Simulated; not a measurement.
# Ba4OP2, r2SCAN50: a self-consistent calculation at fixed positions

Program: an electronic-structure code (development build), plane waves with its own PAW datasets. The cell is a known structure type with other elements put in, at an estimated volume. It was generated, and needn't be a real material.

## Input

Lengths are in Å, energies in eV and positions fractional. Keys for the starting density, mixing and convergence are left out.

```yaml
crystal:
  lattice:
    - [0.0, 4.938516, 0.0]
    - [4.938516, 0.0, 0.0]
    - [2.469258, 2.469258, -8.66171]
  atoms:
    - { symbol: Ba, position: [0.32751, 0.32751, 0.34498] }
    - { symbol: Ba, position: [0.67249, 0.67249, 0.65502] }
    - { symbol: O, position: [0.5, 0.5, 0.0] }
    - { symbol: P, position: [0.1368, 0.1368, 0.7264] }
    - { symbol: P, position: [0.8632, 0.8632, 0.2736] }
    - { symbol: Ba, position: [0.5, 0.0, 0.0] }
    - { symbol: Ba, position: [0.0, 0.5, 0.0] }
kpoints:
  mp_grid: { grid: [3, 3, 1], shift: [0, 0, 0] }
magnetization:
  spin_polarized: false
scf:
  occupations: { method: fermi_dirac }
hamiltonian:
  pseudopotentials: { kind: paw }
  xc: r2scan50
basis:
  ecutwfc: 500
```

## Result

The hybrid ran on the mesh above. Its free energy and density were then corrected to a 4×4×2 mesh, by adding the change that an r2SCAN run showed between the two meshes.

- Free energy: -25953.9804 eV per cell, -3707.7115 eV per atom (its zero depends on the PAW datasets)
- Valence electrons: 56
- k-points at the start of the run: 4
- Spin: not polarised

Electrons near each atom are the smooth valence density's integral over a sphere (radii in Å: Ba 1.40, O 0.95, P 1.39). The spheres may overlap, only waves up to 11 Å⁻¹ are summed, and the values aren't ionic charges.

| Atom | Electrons |
|---|---|
| Ba 1 | 7.30 |
| Ba 2 | 7.30 |
| O 3 | 5.79 |
| P 4 | 4.37 |
| P 5 | 4.37 |
| Ba 6 | 7.46 |
| Ba 7 | 7.46 |

Long-wave Fourier components of the smooth valence density, as the integral over the cell of the density times exp(-iG·r), in electrons:

| h k l | d, Å | Re | Im |
|---|---|---|---|
| 0 0 1 | 8.662 | 12.1 | 0.00 |
| 0 1 0 | 4.749 | -6.51 | 0.00 |
| 0 1 1 | 4.749 | -6.51 | 0.00 |
| 1 0 0 | 4.749 | -6.51 | 0.00 |
| 1 0 1 | 4.749 | -6.51 | 0.00 |
| 0 0 2 | 4.331 | 6.21 | 0.00 |
| 0 1 2 | 3.753 | -0.55 | 0.00 |
| 0 1 -1 | 3.753 | -0.56 | 0.00 |
| 1 0 2 | 3.753 | -0.55 | 0.00 |
| 1 0 -1 | 3.753 | -0.56 | 0.00 |
| 1 1 1 | 3.492 | 10.0 | 0.00 |
| 1 -1 0 | 3.492 | 10.0 | 0.00 |
| 1 1 0 | 3.239 | -7.93 | 0.00 |
| 1 1 2 | 3.239 | -7.93 | 0.00 |

This state isn't known to be the ground state.
